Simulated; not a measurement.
# Pd4Sb4Se4, r2SCAN: a self-consistent calculation at fixed positions

Program: an electronic-structure code (development build), plane waves with its own PAW datasets. The cell matches entry 9004907 of the Crystallography Open Database, at 1.044 times its volume per atom.

## Input

Lengths are in Å, energies in eV and positions fractional. Keys for the starting density, mixing and convergence are left out.

```yaml
crystal:
  lattice:
    - [6.40889477, 0.0, 0.0]
    - [0.0, 6.40889477, 0.0]
    - [0.0, 0.0, 6.40889477]
  atoms:
    - { symbol: Pd, position: [0.2539, 0.7461, 0.2461] }
    - { symbol: Pd, position: [0.2461, 0.2539, 0.7461] }
    - { symbol: Pd, position: [0.7539, 0.7539, 0.7539] }
    - { symbol: Pd, position: [0.7461, 0.2461, 0.2539] }
    - { symbol: Sb, position: [0.12677, 0.12677, 0.12677] }
    - { symbol: Sb, position: [0.37323, 0.87323, 0.62677] }
    - { symbol: Sb, position: [0.62677, 0.37323, 0.87323] }
    - { symbol: Sb, position: [0.87323, 0.62677, 0.37323] }
    - { symbol: Se, position: [0.63232, 0.86768, 0.13232] }
    - { symbol: Se, position: [0.86768, 0.13232, 0.63232] }
    - { symbol: Se, position: [0.13232, 0.63232, 0.86768] }
    - { symbol: Se, position: [0.36768, 0.36768, 0.36768] }
kpoints:
  mp_grid: { grid: [3, 3, 3], shift: [0.5, 0.5, 0.5] }
magnetization:
  spin_polarized: false
scf:
  occupations: { method: cold, width: 0.2441 }
  lower_state_search: "off"
hamiltonian:
  pseudopotentials: { kind: paw }
  xc: r2scan
basis:
  ecutwfc: 500
```

## Result

- Free energy: -75857.2169 eV per cell, -6321.4347 eV per atom (its zero depends on the PAW datasets)
- Energy extrapolated to zero smearing: -75857.1982 eV per cell
- Valence electrons: 196
- k-points at the start of the run: 4
- Spin: not polarised

Electrons near each atom are the smooth valence density's integral over a sphere (radii in Å: Pd 1.40, Sb 1.40, Se 1.40). The spheres may overlap, only waves up to 11 Å⁻¹ are summed, and the values aren't ionic charges.

| Atom | Electrons |
|---|---|
| Pd 1 | 17.38 |
| Pd 2 | 17.38 |
| Pd 3 | 17.38 |
| Pd 4 | 17.38 |
| Sb 5 | 13.02 |
| Sb 6 | 13.02 |
| Sb 7 | 13.02 |
| Sb 8 | 13.02 |
| Se 9 | 15.03 |
| Se 10 | 15.03 |
| Se 11 | 15.03 |
| Se 12 | 15.03 |

Long-wave Fourier components of the smooth valence density, as its integral over the cell times exp(-iG·r), in electrons:

| h k l | d, Å | Re | Im |
|---|---|---|---|
| 0 1 1 | 4.532 | 0.00 | 4.87 |
| 0 1 -1 | 4.532 | 0.00 | 4.87 |
| 1 0 1 | 4.532 | 0.00 | 4.87 |
| 1 0 -1 | 4.532 | 0.00 | -4.87 |
| 1 1 0 | 4.532 | 0.00 | 4.87 |
| 1 -1 0 | 4.532 | 0.00 | 4.87 |
| 1 1 1 | 3.700 | -0.91 | -18.9 |
| 1 1 -1 | 3.700 | -0.91 | 18.9 |
| 1 -1 1 | 3.700 | -0.91 | 18.9 |
| 1 -1 -1 | 3.700 | -0.91 | -18.9 |
| 0 0 2 | 3.204 | -53.9 | 0.00 |
| 0 2 0 | 3.204 | -53.9 | 0.00 |
| 2 0 0 | 3.204 | -53.9 | 0.00 |
| 0 1 2 | 2.866 | 0.00 | -52.0 |

This state isn't known to be the ground state.
